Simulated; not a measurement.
# GeSn, PBE with spin-orbit coupling: a self-consistent calculation at fixed positions

Program: an electronic-structure code (development build), plane waves with its own PAW datasets. The cell is a known structure type with other elements put in, at an estimated volume. It was generated, and needn't be a real material.

## Input

Lengths are in Å, energies in eV and positions fractional. Keys for the starting density, mixing and convergence are left out.

```yaml
crystal:
  lattice:
    - [1.910343, 3.308806, 0.0]
    - [-1.910343, 3.308806, 0.0]
    - [0.0, -2.205871, 3.428537]
  atoms:
    - { symbol: Ge, position: [0.0, 0.0, 0.0] }
    - { symbol: Sn, position: [0.5, 0.5, 0.5] }
kpoints:
  mp_grid: { grid: [6, 6, 5], shift: [0.0, 0.0, 0.5] }
magnetization:
  noncollinear: true
  spin_orbit: true
scf:
  occupations: { method: fermi_dirac }
hamiltonian:
  pseudopotentials: { kind: paw_fr }
  xc: pbe
basis:
  ecutwfc: 420
```

## Result

- Free energy: -10321.0065 eV per cell, -5160.5033 eV per atom (its zero depends on the PAW datasets)
- Energy extrapolated to zero smearing: -10320.9947 eV per cell
- Valence electrons: 28
- k-points at the start of the run: 55
- Spin: spinor wavefunctions, with every site's spin moment under 0.01 μB

Electrons near each atom are the smooth valence density's integral over a sphere (radii in Å: Ge 1.40, Sn 1.40). The spheres may overlap, only waves up to 11 Å⁻¹ are summed, and the values aren't ionic charges.

| Atom | Electrons |
|---|---|
| Ge 1 | 12.98 |
| Sn 2 | 12.30 |

Long-wave Fourier components of the smooth valence density, as its integral over the cell times exp(-iG·r), in electrons:

| h k l | d, Å | Re | Im |
|---|---|---|---|
| 0 0 1 | 3.429 | 1.34 | 0.00 |
| 0 1 0 | 3.150 | 1.46 | 0.00 |
| 1 1 -1 | 3.150 | 1.46 | 0.00 |
| 1 0 0 | 3.150 | 1.46 | 0.00 |
| 0 1 -1 | 2.783 | 16.8 | 0.00 |
| 1 1 0 | 2.783 | 16.8 | 0.00 |
| 1 0 -1 | 2.783 | 16.8 | 0.00 |
| 0 1 1 | 2.030 | 12.7 | 0.00 |
| 1 0 1 | 2.030 | 12.7 | 0.00 |
| 1 1 -2 | 2.030 | 12.6 | 0.00 |
| 1 2 -1 | 1.910 | 11.9 | 0.00 |
| 1 -1 0 | 1.910 | 11.9 | 0.00 |
| 2 1 -1 | 1.910 | 11.9 | 0.00 |
| 0 1 -2 | 1.747 | 2.19 | 0.00 |

This state isn't known to be the ground state.
